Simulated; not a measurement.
# K2O4, LDA: a self-consistent calculation at fixed positions

Program: an electronic-structure code (development build), plane waves with its own PAW datasets. The cell matches entry 1537125 of the Crystallography Open Database, at 0.984 times its volume per atom.

## Input

Lengths are in Å, energies in eV and positions fractional. Keys for the starting density, mixing and convergence are left out.

```yaml
crystal:
  lattice:
    - [3.91860944, 2.00654684, 0.0]
    - [3.91860944, -2.00654684, 0.0]
    - [4.29870461, 0.0, -6.65752848]
  atoms:
    - { symbol: K, position: [0.0, 0.0, 0.0] }
    - { symbol: K, position: [0.0, 0.0, 0.5] }
    - { symbol: O, position: [0.08, 0.98, 0.78] }
    - { symbol: O, position: [0.02, 0.92, 0.72] }
    - { symbol: O, position: [0.92, 0.02, 0.22] }
    - { symbol: O, position: [0.98, 0.08, 0.28] }
kpoints:
  mp_grid: { grid: [5, 5, 3], shift: [0.0, 0.0, 0.5] }
magnetization:
  spin_polarized: false
scf:
  occupations: { method: fermi_dirac }
  lower_state_search: "off"
hamiltonian:
  pseudopotentials: { kind: paw }
  xc: lda
basis:
  ecutwfc: 420
```

## Result

- Free energy: -5152.2955 eV per cell, -858.7159 eV per atom (its zero depends on the PAW datasets)
- Energy extrapolated to zero smearing: -5152.2247 eV per cell
- Valence electrons: 42
- k-points at the start of the run: 24
- Spin: not polarised

Electrons near each atom are the smooth valence density's integral over a sphere (radii in Å: K 1.40, O 0.95). The spheres may overlap, only waves up to 11 Å⁻¹ are summed, and the values aren't ionic charges.

| Atom | Electrons |
|---|---|
| K 1 | 10.24 |
| K 2 | 10.24 |
| O 3 | 8.12 |
| O 4 | 8.12 |
| O 5 | 8.12 |
| O 6 | 8.12 |

Long-wave Fourier components of the smooth valence density, as the integral over the cell of the density times exp(-iG·r), in electrons:

| h k l | d, Å | Re | Im |
|---|---|---|---|
| 0 1 1 | 3.472 | -5.32 | 0.00 |
| 1 0 1 | 3.472 | 5.32 | 0.00 |
| 1 1 2 | 3.460 | -1.29 | 0.00 |
| 0 1 0 | 3.427 | 28.7 | 0.00 |
| 1 0 0 | 3.427 | 28.7 | 0.00 |
| 0 0 2 | 3.329 | -6.02 | 0.00 |
| 1 1 0 | 3.292 | 27.9 | 0.00 |
| 0 1 2 | 2.818 | -3.54 | 0.00 |
| 1 0 2 | 2.818 | -3.54 | 0.00 |
| 0 1 -1 | 2.748 | 5.13 | 0.00 |
| 1 0 -1 | 2.748 | -5.13 | 0.00 |
| 1 2 2 | 2.175 | -0.04 | 0.00 |
| 2 1 2 | 2.175 | -0.04 | 0.00 |
| 0 1 3 | 2.162 | 2.93 | 0.00 |

This state isn't known to be the ground state.
